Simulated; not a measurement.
# Ti2, r2SCAN: a self-consistent calculation at fixed positions

Program: an electronic-structure code (development build), plane waves with its own PAW datasets. The cell is a known structure type with other elements put in, at an estimated volume. It was generated, and needn't be a real material.

## Input

Lengths are in Å, energies in eV and positions fractional. Keys for the starting density, mixing and convergence are left out.

```yaml
crystal:
  lattice:
    - [1.942323, 1.942323, 3.884646]
    - [3.884646, 1.942323, 1.942323]
    - [1.942323, 3.884646, 1.942323]
  atoms:
    - { symbol: Ti, position: [0.0, 0.0, 0.0], spin: 1.0 }
    - { symbol: Ti, position: [0.5, 0.5, 0.5], spin: 1.0 }
kpoints:
  mp_grid: { grid: [8, 8, 8], shift: [0.5, 0.5, 0.5] }
magnetization:
  spin_polarized: true
scf:
  occupations: { method: fermi_dirac }
hamiltonian:
  pseudopotentials: { kind: paw }
  xc: r2scan
basis:
  ecutwfc: 500
```

## Result

- Free energy: -5008.2665 eV per cell, -2504.1333 eV per atom (its zero depends on the PAW datasets)
- Energy extrapolated to zero smearing: -5008.2217 eV per cell
- Valence electrons: 24
- k-points at the start of the run: 60
- Spin: collinear, with every site's spin moment under 0.01 μB

Electrons near each atom are the smooth valence density's integral over a sphere (radii in Å: Ti 1.40). The spheres may overlap, only waves up to 11 Å⁻¹ are summed, and the values aren't ionic charges.

| Atom | Electrons |
|---|---|
| Ti 1 | 11.28 |
| Ti 2 | 11.28 |

Long-wave Fourier components of the smooth valence density, as its integral over the cell times exp(-iG·r), in electrons:

| h k l | d, Å | Re | Im |
|---|---|---|---|
| 1 1 0 | 2.243 | 11.0 | 0.00 |
| 2 2 2 | 2.243 | 11.0 | 0.00 |
| 0 1 1 | 2.243 | 11.0 | 0.00 |
| 1 0 1 | 2.243 | 11.0 | 0.00 |
| 1 1 2 | 1.942 | 9.28 | 0.00 |
| 1 2 1 | 1.942 | 9.28 | 0.00 |
| 2 1 1 | 1.942 | 9.28 | 0.00 |
| 0 1 -1 | 1.373 | 4.97 | 0.00 |
| 1 0 -1 | 1.373 | 4.97 | 0.00 |
| 2 3 3 | 1.373 | 4.97 | 0.00 |
| 3 2 3 | 1.373 | 4.97 | 0.00 |
| 3 3 2 | 1.373 | 4.97 | 0.00 |
| 1 -1 0 | 1.373 | 4.97 | 0.00 |
| 0 0 2 | 1.171 | 2.92 | 0.00 |

This state isn't known to be the ground state.
